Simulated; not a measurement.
# Rb3Au3Sb2, PBE: a self-consistent calculation at fixed positions

Program: an electronic-structure code (development build), plane waves with its own PAW datasets. The cell is disordered. It was generated, and needn't be a real material.

## Input

Lengths are in Å, energies in eV and positions fractional. Keys for the starting density, mixing and convergence are left out.

```yaml
crystal:
  lattice:
    - [7.031863, 0.180815, 0.425463]
    - [0.132393, 7.115648, -0.856546]
    - [1.592821, 0.4611, 5.994244]
  atoms:
    - { symbol: Rb, position: [0.748725, 0.594502, 0.574485] }
    - { symbol: Rb, position: [0.333458, 0.836555, 0.355855] }
    - { symbol: Rb, position: [0.839745, 0.083214, 0.29966] }
    - { symbol: Au, position: [0.636603, 0.018558, 0.870077] }
    - { symbol: Au, position: [0.034339, 0.724636, 0.902862] }
    - { symbol: Au, position: [0.370671, 0.370406, 0.454981] }
    - { symbol: Sb, position: [0.20898, 0.414568, 0.080573] }
    - { symbol: Sb, position: [0.03329, 0.17377, 0.73519] }
kpoints:
  mp_grid: { grid: [3, 3, 3], shift: [0.5, 0.0, 0.0] }
magnetization:
  spin_polarized: false
scf:
  occupations: { method: fermi_dirac }
  lower_state_search: "off"
hamiltonian:
  pseudopotentials: { kind: paw }
  xc: pbe
basis:
  ecutwfc: 420
```

## Result

- Free energy: -62218.9688 eV per cell, -7777.3711 eV per atom (its zero depends on the PAW datasets)
- Energy extrapolated to zero smearing: -62218.9180 eV per cell
- Valence electrons: 114
- k-points at the start of the run: 14
- Spin: not polarised

Electrons near each atom are the smooth valence density's integral over a sphere (radii in Å: Rb 1.40, Au 1.40, Sb 1.40). The spheres may overlap, only waves up to 11 Å⁻¹ are summed, and the values aren't ionic charges.

| Atom | Electrons |
|---|---|
| Rb 1 | 7.46 |
| Rb 2 | 7.47 |
| Rb 3 | 7.49 |
| Au 4 | 17.72 |
| Au 5 | 17.69 |
| Au 6 | 17.73 |
| Sb 7 | 12.92 |
| Sb 8 | 12.96 |

Long-wave Fourier components of the smooth valence density, as its integral over the cell times exp(-iG·r), in electrons:

| h k l | d, Å | Re | Im |
|---|---|---|---|
| 0 1 0 | 7.154 | 1.38 | -9.49 |
| 1 0 0 | 6.678 | 10.3 | -11.5 |
| 0 0 1 | 5.894 | 6.49 | 14.7 |
| 1 0 1 | 5.339 | 3.37 | 16.7 |
| 1 1 0 | 5.011 | -8.97 | 33.6 |
| 1 -1 0 | 4.762 | 6.64 | 17.4 |
| 0 1 -1 | 4.667 | 13.9 | -0.68 |
| 0 1 1 | 4.439 | 6.64 | 25.3 |
| 1 -1 1 | 4.290 | -18.8 | 3.00 |
| 1 1 1 | 4.268 | -9.99 | 13.8 |
| 1 0 -1 | 3.853 | 29.9 | -9.51 |
| 0 2 0 | 3.577 | 0.71 | 2.14 |
| 1 1 -1 | 3.485 | -12.2 | 24.1 |
| 2 0 1 | 3.406 | 32.4 | -13.3 |

This state isn't known to be the ground state.
